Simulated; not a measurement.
# Gd4Ni4, r2SCAN: a self-consistent calculation at fixed positions

Program: an electronic-structure code (development build), plane waves with its own PAW datasets. The cell is a slab in vacuum. It was generated, and needn't be a real material.

## Input

Lengths are in Å, energies in eV and positions fractional. Keys for the starting density, mixing and convergence are left out.

```yaml
crystal:
  lattice:
    - [4.214407, 0.0, 0.0]
    - [-0.041017, -7.089944, 0.0]
    - [0.0, 0.0, 21.18746101]
  atoms:
    - { symbol: Gd, position: [0.252949, 0.174068, 0.59881932] }
    - { symbol: Gd, position: [0.737149, 0.318048, 0.47059123] }
    - { symbol: Gd, position: [0.234414, 0.672951, 0.40118068] }
    - { symbol: Gd, position: [0.750014, 0.800258, 0.53260555] }
    - { symbol: Ni, position: [0.276907, 0.036355, 0.46679453] }
    - { symbol: Ni, position: [0.7126, 0.467544, 0.59551379] }
    - { symbol: Ni, position: [0.240688, 0.523723, 0.53747088] }
    - { symbol: Ni, position: [0.751, 0.969166, 0.40420765] }
kpoints:
  mp_grid: { grid: [4, 3, 1], shift: [0.0, 0.0, 0.0] }
magnetization:
  spin_polarized: false
scf:
  occupations: { method: fermi_dirac }
hamiltonian:
  pseudopotentials: { kind: paw }
  xc: r2scan
efield:
  axis: 3
  dipole_correction: true
basis:
  ecutwfc: 500
```

## Result

- Free energy: -60731.2942 eV per cell, -7591.4118 eV per atom (its zero depends on the PAW datasets)
- Energy extrapolated to zero smearing: -60730.9503 eV per cell
- Valence electrons: 144
- k-points at the start of the run: 7
- Spin: not polarised

Electrons near each atom are the smooth valence density's integral over a sphere (radii in Å: Gd 1.40, Ni 1.38). The spheres may overlap, only waves up to 11 Å⁻¹ are summed, and the values aren't ionic charges.

| Atom | Electrons |
|---|---|
| Gd 1 | 15.84 |
| Gd 2 | 15.87 |
| Gd 3 | 15.83 |
| Gd 4 | 15.87 |
| Ni 5 | 17.56 |
| Ni 6 | 17.53 |
| Ni 7 | 17.64 |
| Ni 8 | 17.42 |

Long-wave Fourier components of the smooth valence density, as its integral over the cell times exp(-iG·r), in electrons:

| h k l | d, Å | Re | Im |
|---|---|---|---|
| 0 0 1 | 21.188 | -128 | 0.79 |
| 0 0 2 | 10.594 | 87.0 | -1.46 |
| 0 1 0 | 7.090 | -1.99 | -0.91 |
| 0 0 3 | 7.062 | -36.7 | 1.91 |
| 0 1 1 | 6.723 | 14.7 | -14.9 |
| 0 1 -1 | 6.723 | -11.0 | 16.7 |
| 0 1 2 | 5.892 | -19.7 | 26.4 |
| 0 1 -2 | 5.892 | 16.7 | -28.4 |
| 0 0 4 | 5.297 | -5.61 | -2.04 |
| 0 1 3 | 5.004 | 13.2 | -31.1 |
| 0 1 -3 | 5.004 | -11.5 | 33.2 |
| 0 1 4 | 4.243 | 2.81 | 28.6 |
| 0 1 -4 | 4.243 | -3.14 | -31.0 |
| 0 0 5 | 4.237 | 28.5 | 1.83 |

This state isn't known to be the ground state.
